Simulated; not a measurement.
# GeSe4Na3, a composed functional: a self-consistent calculation at fixed positions

Program: an electronic-structure code (development build), plane waves with its own PAW datasets. The cell is a known structure type with other elements put in, at an estimated volume. It was generated, and needn't be a real material.

## Input

Lengths are in Å, energies in eV and positions fractional. Keys for the starting density, mixing and convergence are left out.

```yaml
crystal:
  lattice:
    - [-3.634358, 3.634358, 3.634358]
    - [3.634358, -3.634358, 3.634358]
    - [3.634358, 3.634358, -3.634358]
  atoms:
    - { symbol: Ge, position: [0.0, 0.0, 0.0] }
    - { symbol: Se, position: [0.3804, 0.3804, 0.3804] }
    - { symbol: Se, position: [0.6196, 0.0, 0.0] }
    - { symbol: Se, position: [0.0, 0.0, 0.6196] }
    - { symbol: Se, position: [0.0, 0.6196, 0.0] }
    - { symbol: Na, position: [0.0, 0.5, 0.5] }
    - { symbol: Na, position: [0.5, 0.0, 0.5] }
    - { symbol: Na, position: [0.5, 0.5, 0.0] }
kpoints:
  mp_grid: { grid: [2, 2, 2], shift: [0, 0, 0] }
magnetization:
  spin_polarized: false
scf:
  occupations: { method: fermi_dirac }
hamiltonian:
  pseudopotentials: { kind: paw }
  xc:
    exchange: pbe
    correlation: pbe
    exx: { coeff: 0.159, omega: 0.228 }
basis:
  ecutwfc: 420
```

## Result

The hybrid ran on the mesh above. Its free energy and density were then corrected to a 4×4×4 mesh, by adding the change that a PBE run showed between the two meshes.

- Free energy: -30640.9029 eV per cell, -3830.1129 eV per atom (its zero depends on the PAW datasets)
- Valence electrons: 105
- k-points at the start of the run: 3
- Spin: not polarised

Electrons near each atom are the smooth valence density's integral over a sphere (radii in Å: Ge 1.40, Se 1.40, Na 1.40). The spheres may overlap, only waves up to 11 Å⁻¹ are summed, and the values aren't ionic charges.

| Atom | Electrons |
|---|---|
| Ge 1 | 13.02 |
| Se 2 | 14.96 |
| Se 3 | 14.96 |
| Se 4 | 14.96 |
| Se 5 | 14.96 |
| Na 6 | 8.21 |
| Na 7 | 8.21 |
| Na 8 | 8.21 |

Long-wave Fourier components of the smooth valence density, as its integral over the cell times exp(-iG·r), in electrons:

| h k l | d, Å | Re | Im |
|---|---|---|---|
| 0 0 1 | 5.140 | 11.6 | 0.00 |
| 0 1 0 | 5.140 | 11.6 | 0.00 |
| 0 1 -1 | 5.140 | 11.6 | 0.00 |
| 1 0 0 | 5.140 | 11.6 | 0.00 |
| 1 0 -1 | 5.140 | 11.6 | 0.00 |
| 1 -1 0 | 5.140 | 11.6 | 0.00 |
| 1 1 -1 | 3.634 | -3.66 | 0.00 |
| 1 -1 1 | 3.634 | -3.66 | 0.00 |
| 1 -1 -1 | 3.634 | -3.66 | 0.00 |
| 0 1 1 | 2.967 | -1.38 | 25.7 |
| 0 1 -2 | 2.967 | -1.38 | 25.7 |
| 0 2 -1 | 2.967 | -1.38 | -25.7 |
| 1 0 1 | 2.967 | -1.38 | 25.7 |
| 1 0 -2 | 2.967 | -1.38 | 25.7 |

This state isn't known to be the ground state.
